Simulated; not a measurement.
# Ni2SnMn, PBE: a self-consistent calculation at fixed positions

Program: an electronic-structure code (development build), plane waves with its own PAW datasets. The cell is strained, with displaced atoms. It was generated, and needn't be a real material.

## Input

Lengths are in Å, energies in eV and positions fractional. Keys for the starting density, mixing and convergence are left out.

```yaml
crystal:
  lattice:
    - [-0.033864, 3.071774, 3.15307]
    - [2.975815, 0.03292, 3.086286]
    - [2.83782, 2.866995, 0.170915]
  atoms:
    - { symbol: Ni, position: [0.221897, 0.249323, 0.287846] }
    - { symbol: Ni, position: [0.747736, 0.744477, 0.747514] }
    - { symbol: Sn, position: [0.495017, 0.517409, 0.48665] }
    - { symbol: Mn, position: [0.008453, 0.021493, 0.021268] }
kpoints:
  mp_grid: { grid: [5, 5, 6], shift: [0.5, 0.0, 0.0] }
magnetization:
  spin_polarized: false
scf:
  occupations: { method: fermi_dirac }
  lower_state_search: "off"
hamiltonian:
  pseudopotentials: { kind: paw }
  xc: pbe
basis:
  ecutwfc: 420
```

## Result

- Free energy: -21601.5718 eV per cell, -5400.3929 eV per atom (its zero depends on the PAW datasets)
- Energy extrapolated to zero smearing: -21601.4402 eV per cell
- Valence electrons: 65
- k-points at the start of the run: 76
- Spin: not polarised

Electrons near each atom are the smooth valence density's integral over a sphere (radii in Å: Ni 1.38, Sn 1.40, Mn 1.40). The spheres may overlap, only waves up to 11 Å⁻¹ are summed, and the values aren't ionic charges.

| Atom | Electrons |
|---|---|
| Ni 1 | 17.93 |
| Ni 2 | 17.97 |
| Sn 3 | 12.66 |
| Mn 4 | 14.69 |

Long-wave Fourier components of the smooth valence density, as its integral over the cell times exp(-iG·r), in electrons:

| h k l | d, Å | Re | Im |
|---|---|---|---|
| 1 0 0 | 3.543 | 4.50 | -0.67 |
| 1 1 1 | 3.485 | 3.34 | -3.65 |
| 0 1 0 | 3.442 | 1.68 | -0.53 |
| 0 0 1 | 3.231 | -1.38 | -1.79 |
| 1 1 0 | 3.025 | -8.68 | -5.79 |
| 1 0 1 | 2.942 | -8.93 | -0.58 |
| 0 1 1 | 2.918 | -8.72 | -0.50 |
| 2 1 1 | 2.200 | 36.0 | -0.55 |
| 1 2 1 | 2.142 | 34.9 | -3.59 |
| 1 -1 0 | 2.138 | 35.5 | 3.11 |
| 1 0 -1 | 2.061 | 33.6 | 4.65 |
| 0 1 -1 | 2.029 | 33.6 | 1.72 |
| 1 1 2 | 2.012 | 32.5 | -5.05 |
| 2 2 1 | 1.865 | 1.45 | -3.05 |

This state isn't known to be the ground state.
